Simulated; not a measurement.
# F12B2Ba2, PBE: a self-consistent calculation at fixed positions

Program: an electronic-structure code (development build), plane waves with its own PAW datasets. The cell is a slab in vacuum. It was generated, and needn't be a real material.

## Input

Lengths are in Å, energies in eV and positions fractional. Keys for the starting density, mixing and convergence are left out.

```yaml
crystal:
  lattice:
    - [4.794757, 0.0, 0.0]
    - [-0.679163, -4.587053, 0.0]
    - [0.0, 0.0, 16.274385]
  atoms:
    - { symbol: F, position: [0.146032, 0.809792, 0.17148] }
    - { symbol: F, position: [0.969738, 0.621077, 0.446985] }
    - { symbol: F, position: [0.818449, 0.13263, 0.172459] }
    - { symbol: F, position: [0.646847, 0.933097, 0.442517] }
    - { symbol: F, position: [0.190855, 0.204498, 0.081707] }
    - { symbol: F, position: [0.039984, 0.010859, 0.35197] }
    - { symbol: F, position: [0.718741, 0.059372, 0.03753] }
    - { symbol: F, position: [0.548537, 0.877582, 0.305072] }
    - { symbol: F, position: [0.657456, 0.6619, 0.118758] }
    - { symbol: F, position: [0.51006, 0.48124, 0.398878] }
    - { symbol: F, position: [0.048191, 0.72259, 0.038796] }
    - { symbol: F, position: [0.89611, 0.558766, 0.311416] }
    - { symbol: B, position: [0.927884, 0.925389, 0.105252] }
    - { symbol: B, position: [0.777667, 0.737911, 0.374482] }
    - { symbol: Ba, position: [0.355353, 0.338173, 0.244126] }
    - { symbol: Ba, position: [0.199631, 0.158547, 0.52059] }
kpoints:
  mp_grid: { grid: [4, 4, 1], shift: [0.0, 0.5, 0.0] }
magnetization:
  spin_polarized: false
scf:
  occupations: { method: fermi_dirac }
  lower_state_search: "off"
hamiltonian:
  pseudopotentials: { kind: paw }
  xc: pbe
basis:
  ecutwfc: 420
```

## Result

- Free energy: -21914.3761 eV per cell, -1369.6485 eV per atom (its zero depends on the PAW datasets)
- Energy extrapolated to zero smearing: -21914.1847 eV per cell
- Valence electrons: 110
- k-points at the start of the run: 8
- Spin: not polarised

Electrons near each atom are the smooth valence density's integral over a sphere (radii in Å: F 0.96, B 1.15, Ba 1.40). The spheres may overlap, only waves up to 11 Å⁻¹ are summed, and the values aren't ionic charges.

| Atom | Electrons |
|---|---|
| F 1 | 6.67 |
| F 2 | 6.73 |
| F 3 | 6.69 |
| F 4 | 6.73 |
| F 5 | 6.57 |
| F 6 | 6.71 |
| F 7 | 6.54 |
| F 8 | 6.69 |
| F 9 | 6.60 |
| F 10 | 6.74 |
| F 11 | 6.58 |
| F 12 | 6.80 |
| B 13 | 3.72 |
| B 14 | 3.89 |
| Ba 15 | 7.35 |
| Ba 16 | 7.25 |

Long-wave Fourier components of the smooth valence density, as its integral over the cell times exp(-iG·r), in electrons:

| h k l | d, Å | Re | Im |
|---|---|---|---|
| 0 0 1 | 16.274 | -5.12 | -63.6 |
| 0 0 2 | 8.137 | 9.44 | -1.32 |
| 0 0 3 | 5.425 | -0.05 | -26.9 |
| 1 0 0 | 4.743 | 11.4 | 7.44 |
| 0 1 0 | 4.587 | 11.2 | 9.55 |
| 1 0 1 | 4.554 | 12.0 | -3.19 |
| 1 0 -1 | 4.554 | -1.10 | 4.28 |
| 0 1 1 | 4.415 | 13.6 | -4.66 |
| 0 1 -1 | 4.415 | -2.06 | 2.52 |
| 1 0 2 | 4.098 | -0.38 | -5.14 |
| 1 0 -2 | 4.098 | 12.6 | 7.83 |
| 0 0 4 | 4.069 | -6.11 | -7.47 |
| 0 1 2 | 3.996 | -1.98 | -6.97 |
| 0 1 -2 | 3.996 | 11.5 | 8.50 |

This state isn't known to be the ground state.
